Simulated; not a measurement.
# Hf2Pb4, r2SCAN: a self-consistent calculation at fixed positions

Program: an electronic-structure code (development build), plane waves with its own PAW datasets. The cell is a known structure type with other elements put in, then strained and with its atoms displaced. It was generated, and needn't be a real material.

## Input

Lengths are in Å, energies in eV and positions fractional. Keys for the starting density, mixing and convergence are left out.

```yaml
crystal:
  lattice:
    - [0.000842, 4.337369, 4.337363]
    - [4.345621, -0.003765, 4.34197]
    - [4.340835, 4.337189, 0.001021]
  atoms:
    - { symbol: Hf, position: [0.998695, 0.981394, 0.001364] }
    - { symbol: Hf, position: [0.265983, 0.234371, 0.269341] }
    - { symbol: Pb, position: [0.62238, 0.594627, 0.636704] }
    - { symbol: Pb, position: [0.104865, 0.621208, 0.620762] }
    - { symbol: Pb, position: [0.603187, 0.617983, 0.147646] }
    - { symbol: Pb, position: [0.612853, 0.156668, 0.641458] }
kpoints:
  mp_grid: { grid: [4, 4, 4], shift: [0.0, 0.5, 0.0] }
magnetization:
  spin_polarized: false
scf:
  occupations: { method: fermi_dirac, width: 0.0181 }
  lower_state_search: "off"
hamiltonian:
  pseudopotentials: { kind: paw }
  xc: r2scan
basis:
  ecutwfc: 500
```

## Result

- Free energy: -79144.8141 eV per cell, -13190.8023 eV per atom (its zero depends on the PAW datasets)
- Energy extrapolated to zero smearing: -79144.8122 eV per cell
- Valence electrons: 108
- k-points at the start of the run: 32
- Spin: not polarised

Electrons near each atom are the smooth valence density's integral over a sphere (radii in Å: Hf 1.40, Pb 1.40). The spheres may overlap, only waves up to 11 Å⁻¹ are summed, and the values aren't ionic charges.

| Atom | Electrons |
|---|---|
| Hf 1 | 23.57 |
| Hf 2 | 23.58 |
| Pb 3 | 12.20 |
| Pb 4 | 12.15 |
| Pb 5 | 12.16 |
| Pb 6 | 12.21 |

Long-wave Fourier components of the smooth valence density, as its integral over the cell times exp(-iG·r), in electrons:

| h k l | d, Å | Re | Im |
|---|---|---|---|
| 0 1 0 | 5.017 | 5.09 | -7.40 |
| 1 1 1 | 5.011 | 8.32 | 10.3 |
| 1 0 0 | 5.010 | 3.60 | -7.12 |
| 0 0 1 | 5.010 | 3.96 | -6.52 |
| 0 1 1 | 4.343 | 5.54 | 2.35 |
| 1 0 1 | 4.339 | -1.81 | 4.50 |
| 1 1 0 | 4.339 | 3.43 | 2.87 |
| 1 2 1 | 3.071 | 35.4 | 6.47 |
| 1 -1 0 | 3.071 | 34.6 | -8.85 |
| 0 1 -1 | 3.070 | 34.2 | 7.28 |
| 1 1 2 | 3.068 | 33.8 | -2.96 |
| 1 0 -1 | 3.067 | 35.0 | -0.18 |
| 2 1 1 | 3.067 | 34.6 | -4.97 |
| 0 2 1 | 2.620 | 22.6 | 27.1 |

This state isn't known to be the ground state.
